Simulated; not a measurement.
# OH2, PBE: a self-consistent calculation at fixed positions

Program: an electronic-structure code (development build), plane waves with its own PAW datasets. The system is an isolated atom, molecule or cluster in a periodic box.

## Input

Lengths are in Å, energies in eV and positions fractional. Keys for the starting density, mixing and convergence are left out.

```yaml
crystal:
  lattice:
    - [10.267224, 0.0, 0.0]
    - [0.0, 10.672548, 0.0]
    - [0.0, 0.0, 9.777654]
  atoms:
    - { symbol: O, position: [0.464032182, 0.488638561, 0.496308306], spin: 1.0 }
    - { symbol: H, position: [0.535967818, 0.42688351, 0.517380908], spin: 0.0 }
    - { symbol: H, position: [0.51358792, 0.57311649, 0.482619092], spin: 0.0 }
kpoints:
  mp_grid: { grid: [1, 1, 1], shift: [0.0, 0.0, 0.0] }
magnetization:
  spin_polarized: true
scf:
  occupations: { method: fermi_dirac }
hamiltonian:
  pseudopotentials: { kind: paw }
  xc: pbe
basis:
  ecutwfc: 420
total_charge: 1
```

## Result

- Free energy: -588.6007 eV per cell, -196.2002 eV per atom (its zero depends on the PAW datasets)
- Energy extrapolated to zero smearing: -588.6007 eV per cell
- Valence electrons: 7
- k-points at the start of the run: 1
- Spin: collinear
- Total spin moment of the cell: about 1.0 μB

Electrons near each atom are the smooth valence density's integral over a sphere (radii in Å: O 0.95, H 0.66). The spheres may overlap, only waves up to 11 Å⁻¹ are summed, and the values aren't ionic charges. The spin moments are the program's own, from other spheres that don't overlap.

| Atom | Electrons | Spin moment, μB |
|---|---|---|
| O 1 | 5.51 | 0.37 |
| H 2 | 0.89 | -0.01 |
| H 3 | 0.82 | -0.01 |

Long-wave Fourier components of the smooth valence density, as its integral over the cell times exp(-iG·r), in electrons:

| h k l | d, Å | Re | Im |
|---|---|---|---|
| 0 1 0 | 10.672 | -6.71 | -0.41 |
| 1 0 0 | 10.267 | -6.64 | -1.13 |
| 0 0 1 | 9.778 | -6.79 | -0.13 |
| 1 1 0 | 7.399 | 6.29 | 1.49 |
| 1 -1 0 | 7.399 | 6.42 | 0.72 |
| 0 1 1 | 7.210 | 6.54 | 0.53 |
| 0 1 -1 | 7.210 | 6.47 | 0.27 |
| 1 0 1 | 7.081 | 6.40 | 1.22 |
| 1 0 -1 | 7.081 | 6.48 | 0.97 |
| 1 1 1 | 5.900 | -6.11 | -1.56 |
| 1 1 -1 | 5.900 | -6.11 | -1.33 |
| 1 -1 1 | 5.900 | -6.16 | -0.82 |
| 1 -1 -1 | 5.900 | -6.31 | -0.57 |
| 0 2 0 | 5.336 | 5.91 | 0.76 |

This state isn't known to be the ground state.
